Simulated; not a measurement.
# Ag4Bi2S4, r2SCAN: a self-consistent calculation at fixed positions

Program: an electronic-structure code (development build), plane waves with its own PAW datasets. The cell is a slab in vacuum. It was generated, and needn't be a real material.

## Input

Lengths are in Å, energies in eV and positions fractional. Keys for the starting density, mixing and convergence are left out.

```yaml
crystal:
  lattice:
    - [8.124912, 0.0, 0.0]
    - [0.012005, -4.053033, 0.0]
    - [0.0, 0.0, 22.34979039]
  atoms:
    - { symbol: Ag, position: [0.144942, 0.590386, 0.38031677] }
    - { symbol: Ag, position: [0.650539, 0.999921, 0.56783557] }
    - { symbol: Ag, position: [0.843668, 0.255261, 0.42983605] }
    - { symbol: Ag, position: [0.340519, 0.359509, 0.51951043] }
    - { symbol: Bi, position: [0.981742, 0.687106, 0.55197029] }
    - { symbol: Bi, position: [0.503539, 0.917717, 0.40166795] }
    - { symbol: S, position: [0.37317, 0.785039, 0.61095926] }
    - { symbol: S, position: [0.889789, 0.364329, 0.61968323] }
    - { symbol: S, position: [0.623744, 0.59702, 0.47666834] }
    - { symbol: S, position: [0.127873, 0.017767, 0.47008668] }
kpoints:
  mp_grid: { grid: [3, 5, 1], shift: [0.5, 0.5, 0.0] }
magnetization:
  spin_polarized: false
scf:
  occupations: { method: fermi_dirac }
  lower_state_search: "off"
hamiltonian:
  pseudopotentials: { kind: paw }
  xc: r2scan
efield:
  axis: 3
  dipole_correction: true
basis:
  ecutwfc: 500
```

## Result

- Free energy: -58855.5754 eV per cell, -5885.5575 eV per atom (its zero depends on the PAW datasets)
- Energy extrapolated to zero smearing: -58855.4781 eV per cell
- Valence electrons: 130
- k-points at the start of the run: 8
- Spin: not polarised

Electrons near each atom are the smooth valence density's integral over a sphere (radii in Å: Ag 1.40, Bi 1.40, S 1.32). The spheres may overlap, only waves up to 11 Å⁻¹ are summed, and the values aren't ionic charges.

| Atom | Electrons |
|---|---|
| Ag 1 | 17.85 |
| Ag 2 | 17.94 |
| Ag 3 | 17.95 |
| Ag 4 | 17.97 |
| Bi 5 | 12.99 |
| Bi 6 | 12.84 |
| S 7 | 5.03 |
| S 8 | 5.49 |
| S 9 | 5.44 |
| S 10 | 5.30 |

Long-wave Fourier components of the smooth valence density, as its integral over the cell times exp(-iG·r), in electrons:

| h k l | d, Å | Re | Im |
|---|---|---|---|
| 0 0 1 | 22.350 | -113 | -8.69 |
| 0 0 2 | 11.175 | 70.7 | 11.5 |
| 1 0 0 | 8.125 | 0.83 | 1.35 |
| 1 0 1 | 7.636 | -7.17 | -7.31 |
| 1 0 -1 | 7.636 | 8.16 | 2.46 |
| 0 0 3 | 7.450 | -21.5 | -5.78 |
| 1 0 2 | 6.572 | 6.50 | 12.1 |
| 1 0 -2 | 6.572 | -13.6 | -3.83 |
| 0 0 4 | 5.587 | -15.4 | -6.17 |
| 1 0 3 | 5.491 | 0.88 | -11.6 |
| 1 0 -3 | 5.491 | 11.5 | 5.23 |
| 1 0 4 | 4.604 | -10.7 | 3.68 |
| 1 0 -4 | 4.604 | -2.81 | -9.57 |
| 0 0 5 | 4.470 | 30.8 | 18.9 |

This state isn't known to be the ground state.
